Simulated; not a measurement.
# Ba3As4Li4, r2SCAN: a self-consistent calculation at fixed positions

Program: an electronic-structure code (development build), plane waves with its own PAW datasets. The cell is strained, with displaced atoms. It was generated, and needn't be a real material.

## Input

Lengths are in Å, energies in eV and positions fractional. Keys for the starting density, mixing and convergence are left out.

```yaml
crystal:
  lattice:
    - [-0.020231, 7.282895, -0.002502]
    - [4.717439, -0.013265, -0.00138]
    - [2.350899, 3.637543, -7.933593]
  atoms:
    - { symbol: Ba, position: [0.984833, 0.043372, 0.999594] }
    - { symbol: Ba, position: [0.667652, 0.171097, 0.724456] }
    - { symbol: Ba, position: [0.39847, 0.852566, 0.249083] }
    - { symbol: As, position: [0.687677, 0.550468, 0.995547] }
    - { symbol: As, position: [0.311637, 0.517833, 0.998465] }
    - { symbol: As, position: [0.180286, 0.218634, 0.582456] }
    - { symbol: As, position: [0.747011, 0.787757, 0.424291] }
    - { symbol: Li, position: [0.615532, 0.344896, 0.368172] }
    - { symbol: Li, position: [0.9943, 0.282185, 0.369218] }
    - { symbol: Li, position: [0.350925, 0.71918, 0.616203] }
    - { symbol: Li, position: [0.945904, 0.607476, 0.673852] }
kpoints:
  mp_grid: { grid: [3, 4, 3], shift: [0.5, 0.0, 0.0] }
magnetization:
  spin_polarized: false
scf:
  occupations: { method: fermi_dirac }
  lower_state_search: "off"
hamiltonian:
  pseudopotentials: { kind: paw }
  xc: r2scan
basis:
  ecutwfc: 500
```

## Result

- Free energy: -38183.3322 eV per cell, -3471.2120 eV per atom (its zero depends on the PAW datasets)
- Energy extrapolated to zero smearing: -38183.3140 eV per cell
- Valence electrons: 102
- k-points at the start of the run: 19
- Spin: not polarised

Electrons near each atom are the smooth valence density's integral over a sphere (radii in Å: Ba 1.40, As 1.40, Li 1.40). The spheres may overlap, only waves up to 11 Å⁻¹ are summed, and the values aren't ionic charges.

| Atom | Electrons |
|---|---|
| Ba 1 | 7.39 |
| Ba 2 | 7.40 |
| Ba 3 | 7.39 |
| As 4 | 14.11 |
| As 5 | 13.97 |
| As 6 | 14.10 |
| As 7 | 14.11 |
| Li 8 | 2.68 |
| Li 9 | 2.58 |
| Li 10 | 2.65 |
| Li 11 | 2.73 |

Long-wave Fourier components of the smooth valence density, as its integral over the cell times exp(-iG·r), in electrons:

| h k l | d, Å | Re | Im |
|---|---|---|---|
| 0 0 1 | 7.932 | 3.38 | 1.22 |
| 1 0 1 | 6.620 | -4.44 | 4.06 |
| 1 0 0 | 6.617 | -5.62 | 4.66 |
| 0 1 1 | 4.522 | -5.68 | 2.92 |
| 0 1 0 | 4.521 | -10.7 | 2.67 |
| 1 0 2 | 4.280 | -16.8 | -3.99 |
| 1 0 -1 | 4.277 | -12.6 | -6.47 |
| 1 -1 0 | 3.970 | 25.5 | 11.2 |
| 0 0 2 | 3.966 | 30.4 | -0.93 |
| 1 1 1 | 3.949 | 22.6 | 3.86 |
| 2 0 1 | 3.641 | 12.0 | 5.76 |
| 1 -1 -1 | 3.550 | -3.98 | -0.57 |
| 1 -1 1 | 3.550 | -0.07 | -2.08 |
| 1 1 2 | 3.537 | -6.49 | -4.03 |

This state isn't known to be the ground state.
